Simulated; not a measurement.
# CsCoCl3, PBE +U with spin-orbit coupling: a self-consistent calculation at fixed positions

Program: an electronic-structure code (development build), plane waves with its own PAW datasets. The cell is a known structure type with other elements put in, at an estimated volume. It was generated, and needn't be a real material.

## Input

Lengths are in Å, energies in eV and positions fractional. Keys for the starting density, mixing and convergence are left out.

```yaml
crystal:
  lattice:
    - [5.000146, 0.0, 0.0]
    - [0.0, 5.000146, 0.0]
    - [0.0, 0.0, 5.000146]
  atoms:
    - { symbol: Cs, position: [0.0, 0.0, 0.0] }
    - { symbol: Co, position: [0.5, 0.5, 0.5], spin: 3, spin_axis: [0.16374, -0.75813, 0.63121] }
    - { symbol: Cl, position: [0.0, 0.5, 0.5] }
    - { symbol: Cl, position: [0.5, 0.0, 0.5] }
    - { symbol: Cl, position: [0.5, 0.5, 0.0] }
kpoints:
  mp_grid: { grid: [4, 4, 4], shift: [0.5, 0.5, 0.5] }
magnetization:
  noncollinear: true
  spin_orbit: true
scf:
  occupations: { method: fermi_dirac }
hamiltonian:
  pseudopotentials: { kind: paw_fr }
  xc: pbe
  hubbard:
    sites: [{ species: Co, l: d, u_eff: 4.11 }]
    projectors: all-electron-ortho-atomic
basis:
  ecutwfc: 420
```

## Result

- Free energy: -14044.6802 eV per cell, -2808.9360 eV per atom (its zero depends on the PAW datasets)
- Energy extrapolated to zero smearing: -14044.6802 eV per cell
- Valence electrons: 47
- k-points at the start of the run: 32
- Spin: spinor wavefunctions
- Total spin moment of the cell: about (0.5, -2.3, 1.9) μB

Electrons near each atom are the smooth valence density's integral over a sphere (radii in Å: Cs 1.40, Co 1.39, Cl 1.28). The spheres may overlap, only waves up to 11 Å⁻¹ are summed, and the values aren't ionic charges. The spin moments are the program's own, under a smooth weight round each atom that overlaps its neighbours', so an atom can show some of a neighbour's spin and they needn't add up to the total.

| Atom | Electrons | Spin moment (x, y, z), μB |
|---|---|---|
| Cs 1 | 6.74 | 0.00, 0.00, 0.00 |
| Co 2 | 15.88 | 0.43, -1.98, 1.65 |
| Cl 3 | 6.26 | 0.01, -0.05, 0.04 |
| Cl 4 | 6.26 | 0.01, -0.05, 0.04 |
| Cl 5 | 6.26 | 0.01, -0.05, 0.04 |

Eigenvalues of the Hubbard occupation matrices (spin and orbital together):

- Co 2 3d: 0.04 0.11 0.11 1.00 1.00 1.00 1.00 1.00 1.00 1.00

Long-wave Fourier components of the smooth valence density, as the integral over the cell of the density times exp(-iG·r), in electrons:

| h k l | d, Å | Re | Im |
|---|---|---|---|
| 0 0 1 | 5.000 | -14.4 | 0.00 |
| 0 1 0 | 5.000 | -14.4 | 0.00 |
| 1 0 0 | 5.000 | -14.4 | 0.00 |
| 0 1 1 | 3.536 | 12.9 | 0.00 |
| 0 1 -1 | 3.536 | 12.9 | 0.00 |
| 1 0 1 | 3.536 | 12.9 | 0.00 |
| 1 0 -1 | 3.536 | 12.9 | 0.00 |
| 1 1 0 | 3.536 | 12.9 | 0.00 |
| 1 -1 0 | 3.536 | 12.9 | 0.00 |
| 1 1 1 | 2.887 | 0.61 | 0.00 |
| 1 1 -1 | 2.887 | 0.63 | 0.00 |
| 1 -1 1 | 2.887 | 0.63 | 0.00 |
| 1 -1 -1 | 2.887 | 0.63 | 0.00 |
| 0 0 2 | 2.500 | 20.7 | 0.00 |

This state isn't known to be the ground state.
